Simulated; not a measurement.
# Na2O8Pt6, a composed functional: a self-consistent calculation at fixed positions

Program: an electronic-structure code (development build), plane waves with its own PAW datasets. The cell is strained, with displaced atoms. It was generated, and needn't be a real material.

## Input

Lengths are in Å, energies in eV and positions fractional. Keys for the starting density, mixing and convergence are left out.

```yaml
crystal:
  lattice:
    - [5.655004, -0.019181, -0.011599]
    - [-0.019181, 5.579902, 0.016855]
    - [-0.011599, 0.016855, 5.618761]
  atoms:
    - { symbol: Na, position: [0.016677, 0.98587, 0.988543] }
    - { symbol: Na, position: [0.508342, 0.512373, 0.511369] }
    - { symbol: O, position: [0.256903, 0.213994, 0.238681] }
    - { symbol: O, position: [0.249972, 0.756331, 0.749645] }
    - { symbol: O, position: [0.765748, 0.74465, 0.25281] }
    - { symbol: O, position: [0.742283, 0.263726, 0.771756] }
    - { symbol: O, position: [0.751409, 0.748336, 0.729885] }
    - { symbol: O, position: [0.746849, 0.257593, 0.248576] }
    - { symbol: O, position: [0.249174, 0.262085, 0.736793] }
    - { symbol: O, position: [0.212558, 0.735111, 0.227444] }
    - { symbol: Pt, position: [0.246855, 0.984876, 0.50968] }
    - { symbol: Pt, position: [0.470751, 0.773323, 0.983595] }
    - { symbol: Pt, position: [0.749255, 0.009135, 0.464965] }
    - { symbol: Pt, position: [0.477658, 0.275425, 0.993738] }
    - { symbol: Pt, position: [0.999044, 0.513901, 0.775719] }
    - { symbol: Pt, position: [0.004057, 0.504659, 0.247167] }
kpoints:
  mp_grid: { grid: [3, 3, 3], shift: [0.0, 0.0, 0.5] }
magnetization:
  spin_polarized: false
scf:
  occupations: { method: gaussian, width: 0.1021 }
  lower_state_search: "off"
hamiltonian:
  pseudopotentials: { kind: paw }
  xc: { exchange: rpbe, correlation: none }
basis:
  ecutwfc: 420
```

## Result

- Free energy: -81871.0088 eV per cell, -5116.9380 eV per atom (its zero depends on the PAW datasets)
- Energy extrapolated to zero smearing: -81870.9931 eV per cell
- Valence electrons: 174
- k-points at the start of the run: 14
- Spin: not polarised

Electrons near each atom are the smooth valence density's integral over a sphere (radii in Å: Na 1.40, O 0.95, Pt 1.40). The spheres may overlap, only waves up to 11 Å⁻¹ are summed, and the values aren't ionic charges.

| Atom | Electrons |
|---|---|
| Na 1 | 8.63 |
| Na 2 | 8.55 |
| O 3 | 5.82 |
| O 4 | 6.04 |
| O 5 | 5.82 |
| O 6 | 5.75 |
| O 7 | 5.76 |
| O 8 | 5.87 |
| O 9 | 5.82 |
| O 10 | 5.95 |
| Pt 11 | 17.51 |
| Pt 12 | 17.43 |
| Pt 13 | 17.51 |
| Pt 14 | 17.61 |
| Pt 15 | 17.52 |
| Pt 16 | 17.88 |

Long-wave Fourier components of the smooth valence density, as its integral over the cell times exp(-iG·r), in electrons:

| h k l | d, Å | Re | Im |
|---|---|---|---|
| 1 0 0 | 5.655 | 1.87 | -5.44 |
| 0 0 1 | 5.619 | 3.76 | 0.69 |
| 0 1 0 | 5.580 | -0.67 | 3.81 |
| 1 0 -1 | 3.994 | -12.9 | -2.22 |
| 1 -1 0 | 3.985 | -14.0 | -6.22 |
| 1 0 1 | 3.978 | -5.29 | -9.22 |
| 0 1 1 | 3.971 | -15.7 | -3.64 |
| 1 1 0 | 3.958 | -8.87 | 1.61 |
| 0 1 -1 | 3.947 | -11.9 | 1.72 |
| 1 -1 -1 | 3.262 | -4.30 | -3.01 |
| 1 -1 1 | 3.240 | -1.69 | -0.69 |
| 1 1 1 | 3.238 | 3.27 | 2.67 |
| 1 1 -1 | 3.234 | -5.71 | -0.05 |
| 2 0 0 | 2.827 | -0.84 | 2.30 |

This state isn't known to be the ground state.
